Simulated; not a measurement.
# Co4As4, a composed functional: a self-consistent calculation at fixed positions

Program: an electronic-structure code (development build), plane waves with its own PAW datasets. The cell matches entry 9007662 of the Crystallography Open Database, at 1.020 times its volume per atom.

## Input

Lengths are in Å, energies in eV and positions fractional. Keys for the starting density, mixing and convergence are left out.

```yaml
crystal:
  lattice:
    - [5.320119, 0.0, 0.0]
    - [0.0, 5.905707, 0.0]
    - [0.0, 0.0, 3.511015]
  atoms:
    - { symbol: Co, position: [0.002, 0.2002, 0.25] }
    - { symbol: Co, position: [0.998, 0.7998, 0.75] }
    - { symbol: Co, position: [0.502, 0.2998, 0.25] }
    - { symbol: Co, position: [0.498, 0.7002, 0.75] }
    - { symbol: As, position: [0.1996, 0.5867, 0.25] }
    - { symbol: As, position: [0.8004, 0.4133, 0.75] }
    - { symbol: As, position: [0.6996, 0.9133, 0.25] }
    - { symbol: As, position: [0.3004, 0.0867, 0.75] }
kpoints:
  mp_grid: { grid: [2, 2, 4], shift: [0, 0, 0] }
magnetization:
  spin_polarized: false
scf:
  occupations: { method: gaussian, width: 0.0142 }
hamiltonian:
  pseudopotentials: { kind: paw }
  xc: { exchange: pbesol, correlation: pbesol, exx: { coeff: 0.07 } }
basis:
  ecutwfc: 420
```

## Result

The hybrid ran on the mesh above. Its free energy and density were then corrected to a 4×3×5 mesh, by adding the change that a PBEsol run showed between the two meshes.

- Free energy: -39649.3926 eV per cell, -4956.1741 eV per atom (its zero depends on the PAW datasets)
- Valence electrons: 128
- k-points at the start of the run: 12
- Spin: not polarised

Electrons near each atom are the smooth valence density's integral over a sphere (radii in Å: Co 1.39, As 1.40). The spheres may overlap, only waves up to 11 Å⁻¹ are summed, and the values aren't ionic charges.

| Atom | Electrons |
|---|---|
| Co 1 | 17.07 |
| Co 2 | 17.07 |
| Co 3 | 17.07 |
| Co 4 | 17.07 |
| As 5 | 14.32 |
| As 6 | 14.32 |
| As 7 | 14.32 |
| As 8 | 14.32 |

Long-wave Fourier components of the smooth valence density, as its integral over the cell times exp(-iG·r), in electrons:

| h k l | d, Å | Re | Im |
|---|---|---|---|
| 1 1 0 | 3.953 | 5.06 | 0.00 |
| 1 -1 0 | 3.953 | 5.06 | 0.00 |
| 0 1 1 | 3.018 | -27.4 | 0.00 |
| 0 1 -1 | 3.018 | 27.4 | 0.00 |
| 0 2 0 | 2.953 | -22.3 | 0.00 |
| 2 0 0 | 2.660 | 17.6 | 0.00 |
| 1 1 1 | 2.625 | 29.4 | 0.00 |
| 1 1 -1 | 2.625 | -29.4 | 0.00 |
| 1 -1 1 | 2.625 | 29.4 | 0.00 |
| 1 -1 -1 | 2.625 | -29.4 | 0.00 |
| 1 2 0 | 2.582 | -30.6 | 0.00 |
| 1 -2 0 | 2.582 | 30.6 | 0.00 |
| 2 1 0 | 2.425 | 9.51 | 0.00 |
| 2 -1 0 | 2.425 | -9.51 | 0.00 |

This state isn't known to be the ground state.
